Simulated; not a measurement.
# Sb2Tm2, PBE: a self-consistent calculation at fixed positions

Program: an electronic-structure code (development build), plane waves with its own PAW datasets. The cell is strained, with displaced atoms. It was generated, and needn't be a real material.

## Input

Lengths are in Å, energies in eV and positions fractional. Keys for the starting density, mixing and convergence are left out.

```yaml
crystal:
  lattice:
    - [-3.051558, 0.029831, 3.050153]
    - [3.015651, -0.050652, 3.014246]
    - [-0.080483, 6.078369, -0.020821]
  atoms:
    - { symbol: Sb, position: [0.01867, 0.993966, 0.975665] }
    - { symbol: Sb, position: [0.509868, 0.478336, 0.509227] }
    - { symbol: Tm, position: [0.991746, 0.994306, 0.491147], spin: 2.0 }
    - { symbol: Tm, position: [0.492244, 0.506935, 0.993593], spin: -2.0 }
kpoints:
  mp_grid: { grid: [4, 4, 3], shift: [0.5, 0.5, 0.0] }
magnetization:
  spin_polarized: true
scf:
  occupations: { method: fermi_dirac }
hamiltonian:
  pseudopotentials: { kind: paw }
  xc: pbe
basis:
  ecutwfc: 420
```

## Result

- Free energy: -38795.7429 eV per cell, -9698.9357 eV per atom (its zero depends on the PAW datasets)
- Energy extrapolated to zero smearing: -38795.5218 eV per cell
- Valence electrons: 76
- k-points at the start of the run: 24
- Spin: collinear
- Total spin moment of the cell: about 0.0 μB

Electrons near each atom are the smooth valence density's integral over a sphere (radii in Å: Sb 1.40, Tm 1.40). The spheres may overlap, only waves up to 11 Å⁻¹ are summed, and the values aren't ionic charges. The spin moments are the program's own, from other spheres that don't overlap.

| Atom | Electrons | Spin moment, μB |
|---|---|---|
| Sb 1 | 13.31 | -0.01 |
| Sb 2 | 13.32 | 0.01 |
| Tm 3 | 20.84 | 1.50 |
| Tm 4 | 20.84 | -1.50 |

Long-wave Fourier components of the smooth valence density, as its integral over the cell times exp(-iG·r), in electrons:

| h k l | d, Å | Re | Im |
|---|---|---|---|
| 0 0 1 | 6.077 | -0.12 | 2.43 |
| 1 0 0 | 4.314 | -0.06 | -0.57 |
| 0 1 0 | 4.263 | 0.10 | 0.35 |
| 1 0 1 | 3.541 | -13.9 | -4.23 |
| 0 1 -1 | 3.529 | -14.1 | 2.57 |
| 1 0 -1 | 3.495 | -14.3 | -2.82 |
| 0 1 1 | 3.452 | -14.0 | 1.19 |
| 0 0 2 | 3.038 | 49.0 | 4.69 |
| 1 -1 0 | 3.033 | 49.2 | -1.46 |
| 1 1 0 | 3.032 | 49.4 | 1.41 |
| 1 -1 1 | 2.743 | 0.17 | 2.97 |
| 1 1 -1 | 2.721 | -0.15 | -3.95 |
| 1 1 1 | 2.705 | 0.11 | -0.96 |
| 1 -1 -1 | 2.685 | -0.31 | 0.02 |

This state isn't known to be the ground state. An open f shell has many self-consistent states, and a run often ends in a higher one.
